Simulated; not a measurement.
# Ta6Ge12, PBE: a self-consistent calculation at fixed positions

Program: an electronic-structure code (development build), plane waves with its own PAW datasets. The cell is a slab in vacuum. It was generated, and needn't be a real material.

## Input

Lengths are in Å, energies in eV and positions fractional. Keys for the starting density, mixing and convergence are left out.

```yaml
crystal:
  lattice:
    - [3.685515, 0.0, 0.0]
    - [-0.061981, 3.849112, 0.0]
    - [0.0, 0.0, 30.874837]
  atoms:
    - { symbol: Ta, position: [0.795427, 0.311494, 0.102231] }
    - { symbol: Ta, position: [0.911259, 0.793753, 0.337944] }
    - { symbol: Ta, position: [0.015293, 0.26481, 0.574631] }
    - { symbol: Ta, position: [0.330308, 0.295432, 0.203726] }
    - { symbol: Ta, position: [0.448959, 0.77449, 0.438652] }
    - { symbol: Ta, position: [0.565265, 0.24714, 0.676562] }
    - { symbol: Ge, position: [0.756933, 0.821517, 0.034527] }
    - { symbol: Ge, position: [0.859899, 0.299756, 0.270296] }
    - { symbol: Ge, position: [0.990882, 0.778288, 0.50692] }
    - { symbol: Ge, position: [0.261363, 0.308407, 0.032843] }
    - { symbol: Ge, position: [0.367769, 0.793683, 0.270617] }
    - { symbol: Ge, position: [0.492213, 0.268002, 0.505042] }
    - { symbol: Ge, position: [0.8202, 0.809513, 0.180468] }
    - { symbol: Ge, position: [0.948902, 0.264703, 0.415802] }
    - { symbol: Ge, position: [0.047941, 0.754267, 0.652713] }
    - { symbol: Ge, position: [0.284785, 0.814848, 0.124143] }
    - { symbol: Ge, position: [0.412849, 0.268982, 0.359448] }
    - { symbol: Ge, position: [0.527544, 0.766266, 0.597766] }
kpoints:
  mp_grid: { grid: [5, 5, 1], shift: [0.0, 0.0, 0.0] }
magnetization:
  spin_polarized: false
scf:
  occupations: { method: fermi_dirac }
  lower_state_search: "off"
hamiltonian:
  pseudopotentials: { kind: paw }
  xc: pbe
basis:
  ecutwfc: 420
```

## Result

- Free energy: -111129.8508 eV per cell, -6173.8806 eV per atom (its zero depends on the PAW datasets)
- Energy extrapolated to zero smearing: -111129.6604 eV per cell
- Valence electrons: 246
- k-points at the start of the run: 13
- Spin: not polarised

Electrons near each atom are the smooth valence density's integral over a sphere (radii in Å: Ta 1.40, Ge 1.40). The spheres may overlap, only waves up to 11 Å⁻¹ are summed, and the values aren't ionic charges.

| Atom | Electrons |
|---|---|
| Ta 1 | 11.11 |
| Ta 2 | 11.15 |
| Ta 3 | 11.08 |
| Ta 4 | 11.13 |
| Ta 5 | 11.13 |
| Ta 6 | 10.89 |
| Ge 7 | 12.94 |
| Ge 8 | 13.19 |
| Ge 9 | 13.16 |
| Ge 10 | 12.94 |
| Ge 11 | 13.19 |
| Ge 12 | 13.14 |
| Ge 13 | 13.22 |
| Ge 14 | 13.22 |
| Ge 15 | 13.21 |
| Ge 16 | 13.19 |
| Ge 17 | 13.25 |
| Ge 18 | 13.21 |

Long-wave Fourier components of the smooth valence density, as its integral over the cell times exp(-iG·r), in electrons:

| h k l | d, Å | Re | Im |
|---|---|---|---|
| 0 0 1 | 30.875 | -50.6 | -71.8 |
| 0 0 2 | 15.437 | 17.5 | -50.2 |
| 0 0 3 | 10.292 | 15.0 | -3.52 |
| 0 0 4 | 7.719 | -6.69 | -10.7 |
| 0 0 5 | 6.175 | -0.85 | -27.3 |
| 0 0 6 | 5.146 | 15.2 | -8.14 |
| 0 0 7 | 4.411 | -2.66 | -2.06 |
| 0 0 8 | 3.859 | 9.85 | -29.6 |
| 0 1 0 | 3.849 | 6.02 | 3.98 |
| 0 1 1 | 3.820 | -3.53 | 0.45 |
| 0 1 -1 | 3.820 | 4.68 | 5.56 |
| 0 1 2 | 3.735 | 20.5 | -7.37 |
| 0 1 -2 | 3.735 | -21.0 | 0.15 |
| 1 0 0 | 3.685 | 0.65 | 0.88 |

This state isn't known to be the ground state.
